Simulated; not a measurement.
# Hf2Si2Se8, PBE: a self-consistent calculation at fixed positions

Program: an electronic-structure code (development build), plane waves with its own PAW datasets. The cell is a known structure type with other elements put in, then strained and with its atoms displaced. It was generated, and needn't be a real material.

## Input

Lengths are in Å, energies in eV and positions fractional. Keys for the starting density, mixing and convergence are left out.

```yaml
crystal:
  lattice:
    - [-4.348262, 4.224914, 4.056235]
    - [4.259284, -4.136235, 3.860426]
    - [4.301415, 4.089388, -3.958495]
  atoms:
    - { symbol: Hf, position: [0.82729, 0.105944, 0.727663] }
    - { symbol: Hf, position: [0.096654, 0.866285, 0.266999] }
    - { symbol: Si, position: [0.374607, 0.628906, 0.75736] }
    - { symbol: Si, position: [0.635476, 0.386701, 0.255134] }
    - { symbol: Se, position: [0.237254, 0.178697, 0.070268] }
    - { symbol: Se, position: [0.172735, 0.625627, 0.925729] }
    - { symbol: Se, position: [0.626889, 0.174503, 0.433667] }
    - { symbol: Se, position: [0.242928, 0.306515, 0.568477] }
    - { symbol: Se, position: [0.756306, 0.807122, 0.953659] }
    - { symbol: Se, position: [0.808906, 0.736667, 0.43106] }
    - { symbol: Se, position: [0.37117, 0.812333, 0.553814] }
    - { symbol: Se, position: [0.818378, 0.389861, 0.028297] }
kpoints:
  mp_grid: { grid: [3, 3, 3], shift: [0.0, 0.0, 0.0] }
magnetization:
  spin_polarized: false
scf:
  occupations: { method: fermi_dirac }
  lower_state_search: "off"
hamiltonian:
  pseudopotentials: { kind: paw }
  xc: pbe
basis:
  ecutwfc: 420
```

## Result

- Free energy: -76471.3809 eV per cell, -6372.6151 eV per atom (its zero depends on the PAW datasets)
- Energy extrapolated to zero smearing: -76471.3770 eV per cell
- Valence electrons: 188
- k-points at the start of the run: 14
- Spin: not polarised

Electrons near each atom are the smooth valence density's integral over a sphere (radii in Å: Hf 1.40, Si 1.40, Se 1.40). The spheres may overlap, only waves up to 11 Å⁻¹ are summed, and the values aren't ionic charges.

| Atom | Electrons |
|---|---|
| Hf 1 | 23.91 |
| Hf 2 | 23.90 |
| Si 3 | 4.59 |
| Si 4 | 3.98 |
| Se 5 | 15.08 |
| Se 6 | 15.16 |
| Se 7 | 15.31 |
| Se 8 | 15.42 |
| Se 9 | 15.28 |
| Se 10 | 15.40 |
| Se 11 | 15.34 |
| Se 12 | 15.19 |

Long-wave Fourier components of the smooth valence density, as its integral over the cell times exp(-iG·r), in electrons:

| h k l | d, Å | Re | Im |
|---|---|---|---|
| 1 -1 0 | 5.995 | -1.95 | -2.60 |
| 0 0 1 | 5.931 | -4.59 | 0.77 |
| 1 0 -1 | 5.877 | 35.0 | 9.72 |
| 1 0 0 | 5.798 | 25.9 | 6.45 |
| 0 1 0 | 5.746 | 25.0 | 5.88 |
| 0 1 -1 | 5.667 | -32.4 | 3.40 |
| 1 -1 -1 | 4.279 | 59.6 | 7.03 |
| 1 -1 1 | 4.156 | -55.4 | -13.6 |
| 1 1 -1 | 3.957 | 1.32 | -12.1 |
| 2 -1 -1 | 3.483 | -4.95 | 15.1 |
| 2 -1 0 | 3.433 | 1.63 | -14.5 |
| 1 0 -2 | 3.430 | 4.05 | -5.64 |
| 0 1 1 | 3.404 | -3.23 | -2.91 |
| 1 -2 0 | 3.401 | -3.23 | -1.39 |

This state isn't known to be the ground state.
